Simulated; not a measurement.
# Lu2B2Au2, r2SCAN: a self-consistent calculation at fixed positions

Program: an electronic-structure code (development build), plane waves with its own PAW datasets. The cell is a known structure type with other elements put in, at an estimated volume. It was generated, and needn't be a real material.

## Input

Lengths are in Å, energies in eV and positions fractional. Keys for the starting density, mixing and convergence are left out.

```yaml
crystal:
  lattice:
    - [2.048816, 3.548653, 0.0]
    - [-2.048816, 3.548653, 0.0]
    - [0.0, 0.0, 6.867158]
  atoms:
    - { symbol: Lu, position: [0.0, 0.0, 0.0] }
    - { symbol: Lu, position: [0.0, 0.0, 0.5] }
    - { symbol: B, position: [0.3333, 0.3334, 0.295] }
    - { symbol: B, position: [0.3334, 0.3333, 0.705] }
    - { symbol: Au, position: [0.6667, 0.6666, 0.222] }
    - { symbol: Au, position: [0.6666, 0.6667, 0.778] }
kpoints:
  mp_grid: { grid: [5, 5, 3], shift: [0.0, 0.0, 0.5] }
magnetization:
  spin_polarized: false
scf:
  occupations: { method: fermi_dirac }
  lower_state_search: "off"
hamiltonian:
  pseudopotentials: { kind: paw }
  xc: r2scan
basis:
  ecutwfc: 500
```

## Result

- Free energy: -56129.3207 eV per cell, -9354.8868 eV per atom (its zero depends on the PAW datasets)
- Energy extrapolated to zero smearing: -56129.2775 eV per cell
- Valence electrons: 94
- k-points at the start of the run: 24
- Spin: not polarised

Electrons near each atom are the smooth valence density's integral over a sphere (radii in Å: Lu 1.40, B 1.15, Au 1.40). The spheres may overlap, only waves up to 11 Å⁻¹ are summed, and the values aren't ionic charges.

| Atom | Electrons |
|---|---|
| Lu 1 | 22.97 |
| Lu 2 | 22.88 |
| B 3 | 2.49 |
| B 4 | 2.49 |
| Au 5 | 18.14 |
| Au 6 | 18.14 |

Long-wave Fourier components of the smooth valence density, as its integral over the cell times exp(-iG·r), in electrons:

| h k l | d, Å | Re | Im |
|---|---|---|---|
| 0 0 1 | 6.867 | 4.55 | 0.00 |
| 0 1 0 | 3.549 | 22.5 | 20.1 |
| 1 0 0 | 3.549 | 22.5 | 20.1 |
| 1 1 0 | 3.549 | 22.5 | -20.1 |
| 0 0 2 | 3.434 | 9.72 | 0.00 |
| 0 1 1 | 3.153 | -1.71 | 4.47 |
| 0 1 -1 | 3.153 | -1.71 | 4.46 |
| 1 0 1 | 3.153 | -1.71 | 4.46 |
| 1 0 -1 | 3.153 | -1.71 | 4.47 |
| 1 1 1 | 3.153 | -1.71 | -4.47 |
| 1 1 -1 | 3.153 | -1.71 | -4.47 |
| 0 1 2 | 2.468 | 39.8 | -14.2 |
| 0 1 -2 | 2.468 | 39.8 | -14.2 |
| 1 0 2 | 2.468 | 39.8 | -14.2 |

This state isn't known to be the ground state.
